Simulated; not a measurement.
# Se2SmK, PBE: a self-consistent calculation at fixed positions

Program: an electronic-structure code (development build), plane waves with its own PAW datasets. The cell is a known structure type with other elements put in, then strained and with its atoms displaced. It was generated, and needn't be a real material.

## Input

Lengths are in Å, energies in eV and positions fractional. Keys for the starting density, mixing and convergence are left out.

```yaml
crystal:
  lattice:
    - [2.1935, 3.775725, -0.005525]
    - [-2.157964, 3.755208, -0.007789]
    - [-0.007675, -2.524469, 7.957102]
  atoms:
    - { symbol: Se, position: [0.230416, 0.176254, 0.726271] }
    - { symbol: Se, position: [0.840487, 0.761966, 0.310023] }
    - { symbol: Sm, position: [0.488715, 0.534981, 0.484748] }
    - { symbol: K, position: [0.952978, 0.069439, 0.032847] }
kpoints:
  mp_grid: { grid: [5, 5, 3], shift: [0.0, 0.0, 0.5] }
magnetization:
  spin_polarized: false
scf:
  occupations: { method: fermi_dirac }
  lower_state_search: "off"
hamiltonian:
  pseudopotentials: { kind: paw }
  xc: pbe
basis:
  ecutwfc: 420
```

## Result

- Free energy: -20722.0775 eV per cell, -5180.5194 eV per atom (its zero depends on the PAW datasets)
- Energy extrapolated to zero smearing: -20721.6672 eV per cell
- Valence electrons: 57
- k-points at the start of the run: 38
- Spin: not polarised

Electrons near each atom are the smooth valence density's integral over a sphere (radii in Å: Se 1.40, Sm 1.40, K 1.40). The spheres may overlap, only waves up to 11 Å⁻¹ are summed, and the values aren't ionic charges.

| Atom | Electrons |
|---|---|
| Se 1 | 14.97 |
| Se 2 | 15.16 |
| Sm 3 | 13.66 |
| K 4 | 7.84 |

Long-wave Fourier components of the smooth valence density, as the integral over the cell of the density times exp(-iG·r), in electrons:

| h k l | d, Å | Re | Im |
|---|---|---|---|
| 0 0 1 | 7.953 | -14.2 | -2.03 |
| 0 0 2 | 3.976 | -5.30 | 4.59 |
| 1 0 0 | 3.736 | 3.67 | -0.84 |
| 1 1 -1 | 3.721 | -12.6 | 2.14 |
| 0 1 0 | 3.705 | 1.83 | 1.05 |
| 1 0 -1 | 3.607 | -8.95 | 5.25 |
| 1 1 0 | 3.587 | -4.13 | -1.74 |
| 0 1 -1 | 3.582 | -7.94 | -11.9 |
| 1 0 1 | 3.193 | 31.9 | -4.19 |
| 1 1 -2 | 3.189 | 36.0 | 2.82 |
| 0 1 1 | 3.172 | 32.7 | -2.75 |
| 1 0 -2 | 2.966 | -0.80 | 4.27 |
| 0 1 -2 | 2.953 | 2.20 | 5.58 |
| 1 1 1 | 2.951 | 12.6 | -3.57 |

This state isn't known to be the ground state. Spin polarisation was switched off, and a magnetic state may lie much lower.
